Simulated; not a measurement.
# Ni2S2, HSE06: a self-consistent calculation at fixed positions

Program: an electronic-structure code (development build), plane waves with its own PAW datasets. The cell is a known structure type with other elements put in, then strained and with its atoms displaced. It was generated, and needn't be a real material.

## Input

Lengths are in Å, energies in eV and positions fractional. Keys for the starting density, mixing and convergence are left out.

```yaml
crystal:
  lattice:
    - [3.511779, -0.053316, 0.02359]
    - [-1.802063, 2.828743, 0.004564]
    - [0.039065, 0.031281, 5.234544]
  atoms:
    - { symbol: Ni, position: [0.994531, 0.991915, 0.957325], spin: 2.0 }
    - { symbol: Ni, position: [0.951723, 0.9843, 0.437164], spin: 2.0 }
    - { symbol: S, position: [0.348836, 0.63514, 0.2802] }
    - { symbol: S, position: [0.756592, 0.422228, 0.7389] }
kpoints:
  mp_grid: { grid: [6, 6, 4], shift: [0, 0, 0] }
magnetization:
  spin_polarized: true
scf:
  occupations: { method: gaussian, width: 0.034 }
hamiltonian:
  pseudopotentials: { kind: paw }
  xc: hse06
basis:
  ecutwfc: 420
```

## Result

- Free energy: -13480.8451 eV per cell, -3370.2113 eV per atom (its zero depends on the PAW datasets)
- Energy extrapolated to zero smearing: -13480.8451 eV per cell
- Valence electrons: 48
- k-points at the start of the run: 76
- Spin: collinear
- Total spin moment of the cell: about 0.0 μB

Electrons near each atom are the smooth valence density's integral over a sphere (radii in Å: Ni 1.38, S 1.32). The spheres may overlap, only waves up to 11 Å⁻¹ are summed, and the values aren't ionic charges. The spin moments are the program's own, from other spheres that don't overlap.

| Atom | Electrons | Spin moment, μB |
|---|---|---|
| Ni 1 | 17.92 | 1.29 |
| Ni 2 | 18.55 | -1.20 |
| S 3 | 6.05 | -0.06 |
| S 4 | 5.82 | 0.03 |

Long-wave Fourier components of the smooth valence density, as its integral over the cell times exp(-iG·r), in electrons:

| h k l | d, Å | Re | Im |
|---|---|---|---|
| 0 0 1 | 5.234 | -0.52 | -1.86 |
| 1 -1 0 | 3.018 | 24.9 | 2.85 |
| 1 0 0 | 2.933 | 24.8 | 4.95 |
| 0 1 0 | 2.801 | 22.5 | 2.66 |
| 1 -1 1 | 2.621 | 5.69 | -4.83 |
| 0 0 2 | 2.617 | 15.8 | 16.0 |
| 1 -1 -1 | 2.608 | -3.82 | -0.85 |
| 1 0 1 | 2.579 | -0.96 | -2.98 |
| 1 0 -1 | 2.539 | 3.25 | -2.75 |
| 0 1 1 | 2.482 | 3.29 | -2.56 |
| 0 1 -1 | 2.457 | -1.51 | 1.17 |
| 1 -1 2 | 1.983 | 14.8 | 13.9 |
| 1 -1 -2 | 1.971 | 18.3 | -11.2 |
| 1 0 2 | 1.971 | 14.1 | 14.5 |

This state isn't known to be the ground state.
